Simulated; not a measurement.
# Yb2Br4, HSE06: a self-consistent calculation at fixed positions

Program: an electronic-structure code (development build), plane waves with its own PAW datasets. The cell is strained, with displaced atoms. It was generated, and needn't be a real material.

## Input

Lengths are in Å, energies in eV and positions fractional. Keys for the starting density, mixing and convergence are left out.

```yaml
crystal:
  lattice:
    - [6.870857, 0.00807, -0.016367]
    - [0.008435, 6.939861, 0.046435]
    - [-0.010788, 0.029281, 4.413147]
  atoms:
    - { symbol: Yb, position: [0.006146, 0.006096, 0.007249], spin: 1.0 }
    - { symbol: Yb, position: [0.476809, 0.476806, 0.50018], spin: 1.0 }
    - { symbol: Br, position: [0.292639, 0.333186, 0.005132] }
    - { symbol: Br, position: [0.724575, 0.635677, 0.964523] }
    - { symbol: Br, position: [0.73229, 0.187932, 0.578134] }
    - { symbol: Br, position: [0.20754, 0.853342, 0.463926] }
kpoints:
  mp_grid: { grid: [2, 2, 2], shift: [0, 0, 0] }
magnetization:
  spin_polarized: true
scf:
  occupations: { method: fermi_dirac }
hamiltonian:
  pseudopotentials: { kind: paw }
  xc: hse06
basis:
  ecutwfc: 420
```

## Result

The hybrid ran on the mesh above. Its free energy and density were then corrected to a 3×3×4 mesh, by adding the change that a PBE run showed between the two meshes.

- Free energy: -38739.7846 eV per cell, -6456.6308 eV per atom (its zero depends on the PAW datasets)
- Valence electrons: 76
- k-points at the start of the run: 8
- Spin: collinear, with every site's spin moment under 0.01 μB

Electrons near each atom are the smooth valence density's integral over a sphere (radii in Å: Yb 1.40, Br 1.40). The spheres may overlap, only waves up to 11 Å⁻¹ are summed, and the values aren't ionic charges.

| Atom | Electrons |
|---|---|
| Yb 1 | 22.05 |
| Yb 2 | 22.16 |
| Br 3 | 6.22 |
| Br 4 | 6.13 |
| Br 5 | 6.18 |
| Br 6 | 6.19 |

Long-wave Fourier components of the smooth valence density, as the integral over the cell of the density times exp(-iG·r), in electrons:

| h k l | d, Å | Re | Im |
|---|---|---|---|
| 0 1 0 | 6.939 | -0.88 | -5.45 |
| 1 0 0 | 6.871 | -1.48 | -3.58 |
| 1 1 0 | 4.888 | 41.8 | 4.49 |
| 1 -1 0 | 4.877 | 41.6 | -4.15 |
| 0 0 1 | 4.413 | 0.53 | 1.22 |
| 0 1 1 | 3.746 | 30.0 | 0.41 |
| 1 0 -1 | 3.721 | 38.0 | 3.61 |
| 1 0 1 | 3.705 | 30.3 | 0.76 |
| 0 1 -1 | 3.701 | 26.6 | 2.83 |
| 0 2 0 | 3.470 | 29.1 | 4.32 |
| 2 0 0 | 3.435 | 21.7 | 1.75 |
| 1 -1 -1 | 3.293 | 11.6 | 2.26 |
| 1 1 1 | 3.285 | -9.99 | -7.18 |
| 1 1 -1 | 3.266 | -8.99 | -6.21 |

This state isn't known to be the ground state.
